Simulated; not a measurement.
# InAg2Ga, PBE: a self-consistent calculation at fixed positions

Program: an electronic-structure code (development build), plane waves with its own PAW datasets. The cell is a known structure type with other elements put in, then strained and with its atoms displaced. It was generated, and needn't be a real material.

## Input

Lengths are in Å, energies in eV and positions fractional. Keys for the starting density, mixing and convergence are left out.

```yaml
crystal:
  lattice:
    - [0.148225, 3.321313, 3.345386]
    - [3.445712, 0.065399, 3.428211]
    - [3.427859, 3.386286, 0.083252]
  atoms:
    - { symbol: In, position: [0.527651, 0.505687, 0.502876] }
    - { symbol: Ag, position: [0.256033, 0.26445, 0.227026] }
    - { symbol: Ag, position: [0.883918, 0.64531, 0.696778] }
    - { symbol: Ga, position: [0.983832, 0.953511, 0.050415] }
kpoints:
  mp_grid: { grid: [5, 5, 5], shift: [0.0, 0.0, 0.0] }
magnetization:
  spin_polarized: false
scf:
  occupations: { method: fermi_dirac }
  lower_state_search: "off"
hamiltonian:
  pseudopotentials: { kind: paw }
  xc: pbe
basis:
  ecutwfc: 420
```

## Result

- Free energy: -24560.9757 eV per cell, -6140.2439 eV per atom (its zero depends on the PAW datasets)
- Energy extrapolated to zero smearing: -24560.9487 eV per cell
- Valence electrons: 64
- k-points at the start of the run: 63
- Spin: not polarised

Electrons near each atom are the smooth valence density's integral over a sphere (radii in Å: In 1.40, Ag 1.40, Ga 1.40). The spheres may overlap, only waves up to 11 Å⁻¹ are summed, and the values aren't ionic charges.

| Atom | Electrons |
|---|---|
| In 1 | 11.62 |
| Ag 2 | 18.16 |
| Ag 3 | 18.24 |
| Ga 4 | 11.98 |

Long-wave Fourier components of the smooth valence density, as its integral over the cell times exp(-iG·r), in electrons:

| h k l | d, Å | Re | Im |
|---|---|---|---|
| 1 1 1 | 3.973 | 3.28 | 3.05 |
| 0 1 0 | 3.871 | -9.62 | 0.24 |
| 0 0 1 | 3.845 | -2.09 | -3.67 |
| 1 0 0 | 3.746 | 11.5 | -2.28 |
| 0 1 1 | 3.358 | -3.12 | -12.8 |
| 1 1 0 | 3.342 | -9.86 | 6.20 |
| 1 0 1 | 3.319 | -7.83 | 1.51 |
| 1 2 1 | 2.430 | 31.0 | 8.09 |
| 1 1 2 | 2.408 | 33.0 | 3.19 |
| 0 1 -1 | 2.357 | 31.8 | 5.18 |
| 2 1 1 | 2.353 | 31.0 | -7.59 |
| 1 -1 0 | 2.316 | 23.9 | -11.6 |
| 1 0 -1 | 2.312 | 26.2 | -8.76 |
| 1 2 2 | 2.072 | -5.04 | -3.36 |

This state isn't known to be the ground state.
